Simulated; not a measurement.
# Sb4Th2, a composed functional: a self-consistent calculation at fixed positions

Program: an electronic-structure code (development build), plane waves with its own PAW datasets. The cell is a known structure type with other elements put in, at an estimated volume. It was generated, and needn't be a real material.

## Input

Lengths are in Å, energies in eV and positions fractional. Keys for the starting density, mixing and convergence are left out.

```yaml
crystal:
  lattice:
    - [4.371441, 0.0, 0.0]
    - [0.0, 4.371441, 0.0]
    - [0.0, 0.0, 9.048455]
  atoms:
    - { symbol: Sb, position: [0.0, 0.0, 0.0] }
    - { symbol: Sb, position: [0.5, 0.5, 0.0] }
    - { symbol: Sb, position: [0.5, 0.0, 0.63] }
    - { symbol: Sb, position: [0.0, 0.5, 0.37] }
    - { symbol: Th, position: [0.5, 0.0, 0.28] }
    - { symbol: Th, position: [0.0, 0.5, 0.72] }
kpoints:
  mp_grid: { grid: [4, 4, 2], shift: [0.5, 0.5, 0.5] }
magnetization:
  spin_polarized: false
scf:
  occupations: { method: fermi_dirac, width: 0.0652 }
  lower_state_search: "off"
hamiltonian:
  pseudopotentials: { kind: paw }
  xc:
    exchange: { pbe: { weight: 1.0, kappa: 0.517, mu: 0.1115 } }
    correlation: pbe
basis:
  ecutwfc: 420
```

## Result

- Free energy: -51558.3148 eV per cell, -8593.0525 eV per atom (its zero depends on the PAW datasets)
- Energy extrapolated to zero smearing: -51558.2781 eV per cell
- Valence electrons: 84
- k-points at the start of the run: 3
- Spin: not polarised

Electrons near each atom are the smooth valence density's integral over a sphere (radii in Å: Sb 1.40, Th 1.40). The spheres may overlap, only waves up to 11 Å⁻¹ are summed, and the values aren't ionic charges.

| Atom | Electrons |
|---|---|
| Sb 1 | 13.13 |
| Sb 2 | 13.13 |
| Sb 3 | 13.24 |
| Sb 4 | 13.24 |
| Th 5 | 8.52 |
| Th 6 | 8.52 |

Long-wave Fourier components of the smooth valence density, as its integral over the cell times exp(-iG·r), in electrons:

| h k l | d, Å | Re | Im |
|---|---|---|---|
| 0 0 1 | 9.049 | 4.84 | 0.00 |
| 0 0 2 | 4.524 | 8.63 | 0.00 |
| 0 1 1 | 3.936 | 0.00 | 4.17 |
| 0 1 -1 | 3.936 | 0.00 | -4.17 |
| 1 0 1 | 3.936 | 0.00 | -4.17 |
| 1 0 -1 | 3.936 | 0.00 | 4.17 |
| 0 1 2 | 3.144 | 0.00 | -15.4 |
| 0 1 -2 | 3.144 | 0.00 | 15.4 |
| 1 0 2 | 3.144 | 0.00 | 15.4 |
| 1 0 -2 | 3.144 | 0.00 | -15.4 |
| 1 1 0 | 3.091 | -7.94 | 0.00 |
| 1 -1 0 | 3.091 | -7.94 | 0.00 |
| 0 0 3 | 3.016 | 35.4 | 0.00 |
| 1 1 1 | 2.925 | 30.5 | 0.00 |

This state isn't known to be the ground state.
